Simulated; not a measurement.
# K2Tl2O2, r2SCAN: a self-consistent calculation at fixed positions

Program: an electronic-structure code (development build), plane waves with its own PAW datasets. The cell is a crystal's, with a point defect. It was generated, and needn't be a real material. It carries a charge of -1 e.

## Input

Lengths are in Å, energies in eV and positions fractional. Keys for the starting density, mixing and convergence are left out.

```yaml
crystal:
  lattice:
    - [-0.057361, 3.548254, 0.010974]
    - [6.305002, -1.876065, 0.057225]
    - [1.682559, -0.046548, -5.871484]
  atoms:
    - { symbol: K, position: [0.303641, 0.71889, 0.858963] }
    - { symbol: Tl, position: [0.604942, 0.274768, 0.153414] }
    - { symbol: K, position: [0.118041, 0.257365, 0.648323] }
    - { symbol: Tl, position: [0.901793, 0.745312, 0.371941] }
    - { symbol: O, position: [0.774879, 0.520883, 0.757581] }
    - { symbol: O, position: [0.234585, 0.499754, 0.253946] }
kpoints:
  mp_grid: { grid: [5, 3, 3], shift: [0.0, 0.5, 0.0] }
magnetization:
  spin_polarized: false
scf:
  occupations: { method: methfessel_paxton, width: 0.2187 }
  lower_state_search: "off"
hamiltonian:
  pseudopotentials: { kind: paw }
  xc: r2scan
total_charge: -1
basis:
  ecutwfc: 500
```

## Result

- Free energy: -27130.5716 eV per cell, -4521.7619 eV per atom (its zero depends on the PAW datasets)
- Energy extrapolated to zero smearing: -27130.5688 eV per cell
- Valence electrons: 57
- k-points at the start of the run: 23
- Spin: not polarised

Electrons near each atom are the smooth valence density's integral over a sphere (radii in Å: K 1.40, Tl 1.40, O 0.95). The spheres may overlap, only waves up to 11 Å⁻¹ are summed, and the values aren't ionic charges.

| Atom | Electrons |
|---|---|
| K 1 | 8.17 |
| Tl 2 | 11.34 |
| K 3 | 7.97 |
| Tl 4 | 11.32 |
| O 5 | 5.67 |
| O 6 | 5.62 |

Long-wave Fourier components of the smooth valence density, as the integral over the cell of the density times exp(-iG·r), in electrons:

| h k l | d, Å | Re | Im |
|---|---|---|---|
| 0 1 0 | 6.049 | -15.2 | 0.77 |
| 0 0 1 | 5.888 | -0.90 | -4.94 |
| 0 1 1 | 4.923 | -2.87 | -4.10 |
| 0 1 -1 | 3.751 | -0.03 | -3.16 |
| 1 -1 0 | 3.431 | -1.30 | -6.29 |
| 1 0 0 | 3.377 | 3.64 | 0.17 |
| 1 -1 -1 | 3.076 | -4.20 | 0.01 |
| 0 2 1 | 3.038 | 4.90 | 2.40 |
| 0 2 0 | 3.024 | -14.4 | -0.92 |
| 1 0 1 | 3.019 | -6.67 | 1.36 |
| 0 1 2 | 2.976 | -13.1 | 1.36 |
| 0 0 2 | 2.944 | -14.2 | 1.22 |
| 1 -1 1 | 2.864 | -13.6 | -0.93 |
| 1 0 -1 | 2.847 | -13.2 | -3.22 |

This state isn't known to be the ground state.
